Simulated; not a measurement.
# Mo4B4Co4, a composed functional: a self-consistent calculation at fixed positions

Program: an electronic-structure code (development build), plane waves with its own PAW datasets. The cell is strained, with displaced atoms. It was generated, and needn't be a real material.

## Input

Lengths are in Å, energies in eV and positions fractional. Keys for the starting density, mixing and convergence are left out.

```yaml
crystal:
  lattice:
    - [5.711687, 0.109916, 0.097694]
    - [0.061879, 3.25299, 0.032769]
    - [0.11289, 0.067261, 6.620835]
  atoms:
    - { symbol: Mo, position: [0.022589, 0.284536, 0.173468] }
    - { symbol: Mo, position: [0.465198, 0.748786, 0.671177] }
    - { symbol: Mo, position: [0.525115, 0.253678, 0.331355] }
    - { symbol: Mo, position: [0.982453, 0.754955, 0.811202] }
    - { symbol: B, position: [0.280657, 0.24375, 0.861715] }
    - { symbol: B, position: [0.233988, 0.732442, 0.35861] }
    - { symbol: B, position: [0.781751, 0.249601, 0.660598] }
    - { symbol: B, position: [0.730271, 0.731772, 0.14558] }
    - { symbol: Co, position: [0.157278, 0.251856, 0.551781] }
    - { symbol: Co, position: [0.351762, 0.755305, 0.063979] }
    - { symbol: Co, position: [0.648667, 0.225403, 0.94635] }
    - { symbol: Co, position: [0.854147, 0.755563, 0.426589] }
kpoints:
  mp_grid: { grid: [3, 6, 3], shift: [0.5, 0.5, 0.5] }
magnetization:
  spin_polarized: false
scf:
  occupations: { method: fermi_dirac, width: 0.0655 }
  lower_state_search: "off"
hamiltonian:
  pseudopotentials: { kind: paw }
  xc:
    exchange: { pbe: { weight: 1.0, kappa: 0.613, mu: 0.158 } }
    correlation: lda
basis:
  ecutwfc: 420
```

## Result

- Free energy: -40982.8536 eV per cell, -3415.2378 eV per atom (its zero depends on the PAW datasets)
- Energy extrapolated to zero smearing: -40982.8110 eV per cell
- Valence electrons: 136
- k-points at the start of the run: 27
- Spin: not polarised

Electrons near each atom are the smooth valence density's integral over a sphere (radii in Å: Mo 1.40, B 1.15, Co 1.39). The spheres may overlap, only waves up to 11 Å⁻¹ are summed, and the values aren't ionic charges.

| Atom | Electrons |
|---|---|
| Mo 1 | 13.03 |
| Mo 2 | 13.00 |
| Mo 3 | 13.06 |
| Mo 4 | 13.01 |
| B 5 | 3.15 |
| B 6 | 3.23 |
| B 7 | 3.14 |
| B 8 | 3.21 |
| Co 9 | 17.66 |
| Co 10 | 17.57 |
| Co 11 | 17.53 |
| Co 12 | 17.56 |

Long-wave Fourier components of the smooth valence density, as the integral over the cell of the density times exp(-iG·r), in electrons:

| h k l | d, Å | Re | Im |
|---|---|---|---|
| 0 0 1 | 6.617 | -0.97 | -2.26 |
| 1 0 0 | 5.706 | -0.32 | -1.70 |
| 1 0 1 | 4.395 | -12.7 | 1.40 |
| 1 0 -1 | 4.251 | -15.7 | 1.96 |
| 0 0 2 | 3.308 | 16.3 | 0.53 |
| 0 1 0 | 3.251 | 0.65 | 0.34 |
| 0 1 1 | 2.940 | -2.43 | 2.18 |
| 1 0 2 | 2.905 | -29.0 | -0.25 |
| 0 1 -1 | 2.896 | 5.11 | -2.45 |
| 1 1 0 | 2.872 | -1.80 | 2.71 |
| 2 0 0 | 2.853 | 7.46 | 1.45 |
| 1 0 -2 | 2.821 | 23.3 | -2.87 |
| 1 -1 0 | 2.780 | -2.80 | 0.99 |
| 1 1 1 | 2.667 | 28.2 | 1.90 |

This state isn't known to be the ground state. Spin polarisation was switched off, and a magnetic state may lie much lower.
